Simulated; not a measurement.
# Fe12Ga12Sc2, a composed functional: a self-consistent calculation at fixed positions

Program: an electronic-structure code (development build), plane waves with its own PAW datasets. The cell is strained, with displaced atoms. It was generated, and needn't be a real material.

## Input

Lengths are in Å, energies in eV and positions fractional. Keys for the starting density, mixing and convergence are left out.

```yaml
crystal:
  lattice:
    - [-4.437785, 4.433296, 7.794645]
    - [4.398008, -4.466372, 2.594855]
    - [4.347458, 4.397422, -2.628331]
  atoms:
    - { symbol: Fe, position: [0.270889, 0.040853, 0.779809] }
    - { symbol: Fe, position: [0.750897, 0.4887, 0.751635] }
    - { symbol: Fe, position: [0.238864, 0.480621, 0.248256] }
    - { symbol: Fe, position: [0.770998, 0.010273, 0.272737] }
    - { symbol: Ga, position: [0.186738, 0.368746, 0.859879] }
    - { symbol: Ga, position: [0.686944, 0.847535, 0.818855] }
    - { symbol: Ga, position: [0.347539, 0.169584, 0.181523] }
    - { symbol: Ga, position: [0.810678, 0.670084, 0.150387] }
    - { symbol: Ga, position: [0.014066, 0.32738, 0.338791] }
    - { symbol: Ga, position: [0.496782, 0.856849, 0.326622] }
    - { symbol: Ga, position: [0.988455, 0.687157, 0.666028] }
    - { symbol: Ga, position: [0.501662, 0.141081, 0.670996] }
    - { symbol: Sc, position: [0.990311, 0.01916, 0.036317] }
    - { symbol: Sc, position: [0.518199, 0.483605, 0.007592] }
    - { symbol: Ga, position: [0.196264, 0.823314, 0.370527] }
    - { symbol: Ga, position: [0.654828, 0.334704, 0.345758] }
    - { symbol: Ga, position: [0.347587, 0.678501, 0.658326] }
    - { symbol: Ga, position: [0.831677, 0.161321, 0.637022] }
    - { symbol: Fe, position: [0.25413, 0.254037, 0.512559] }
    - { symbol: Fe, position: [0.746363, 0.735776, 0.488521] }
    - { symbol: Fe, position: [0.996205, 0.002193, 0.538264] }
    - { symbol: Fe, position: [0.499143, 0.499518, 0.491888] }
    - { symbol: Fe, position: [0.253974, 0.760382, 0.980408] }
    - { symbol: Fe, position: [0.763612, 0.275413, 0.024151] }
    - { symbol: Fe, position: [0.010104, 0.530088, 0.004579] }
    - { symbol: Fe, position: [0.490362, 0.991761, 0.98301] }
kpoints:
  mp_grid: { grid: [2, 3, 3], shift: [0.5, 0.0, 0.0] }
magnetization:
  spin_polarized: false
scf:
  occupations: { method: methfessel_paxton, width: 0.0435 }
  lower_state_search: "off"
hamiltonian:
  pseudopotentials: { kind: paw }
  xc: { exchange: r2scan, correlation: pbe }
basis:
  ecutwfc: 500
```

## Result

- Free energy: -103569.6695 eV per cell, -3983.4488 eV per atom (its zero depends on the PAW datasets)
- Energy extrapolated to zero smearing: -103569.6689 eV per cell
- Valence electrons: 370
- k-points at the start of the run: 9
- Spin: not polarised

Electrons near each atom are the smooth valence density's integral over a sphere (radii in Å: Fe 1.40, Ga 1.40, Sc 1.40). The spheres may overlap, only waves up to 11 Å⁻¹ are summed, and the values aren't ionic charges.

| Atom | Electrons |
|---|---|
| Fe 1 | 15.82 |
| Fe 2 | 15.75 |
| Fe 3 | 15.81 |
| Fe 4 | 15.77 |
| Ga 5 | 12.17 |
| Ga 6 | 12.08 |
| Ga 7 | 12.20 |
| Ga 8 | 12.24 |
| Ga 9 | 12.14 |
| Ga 10 | 11.99 |
| Ga 11 | 12.07 |
| Ga 12 | 12.09 |
| Sc 13 | 9.41 |
| Sc 14 | 9.40 |
| Ga 15 | 12.03 |
| Ga 16 | 12.18 |
| Ga 17 | 12.16 |
| Ga 18 | 12.15 |
| Fe 19 | 15.68 |
| Fe 20 | 15.85 |
| Fe 21 | 15.71 |
| Fe 22 | 15.72 |
| Fe 23 | 15.73 |
| Fe 24 | 15.57 |
| Fe 25 | 15.58 |
| Fe 26 | 15.80 |

Long-wave Fourier components of the smooth valence density, as its integral over the cell times exp(-iG·r), in electrons:

| h k l | d, Å | Re | Im |
|---|---|---|---|
| 1 0 0 | 8.934 | -5.10 | 0.43 |
| 0 1 0 | 6.271 | 0.69 | -3.68 |
| 1 -1 0 | 6.269 | -3.13 | -2.03 |
| 1 0 -1 | 6.262 | -0.77 | -3.71 |
| 0 0 1 | 6.170 | -8.16 | 1.04 |
| 0 1 -1 | 5.143 | 1.55 | -5.07 |
| 1 1 -1 | 4.492 | -38.2 | 0.54 |
| 2 0 -1 | 4.481 | -1.09 | -0.17 |
| 2 0 0 | 4.467 | -42.7 | 13.0 |
| 1 1 0 | 4.451 | -10.9 | 1.15 |
| 2 -1 0 | 4.449 | 9.06 | 19.0 |
| 1 -1 1 | 4.423 | -30.6 | -7.96 |
| 1 0 1 | 4.381 | 4.34 | -4.97 |
| 1 -1 -1 | 4.372 | -81.6 | -6.21 |

This state isn't known to be the ground state.
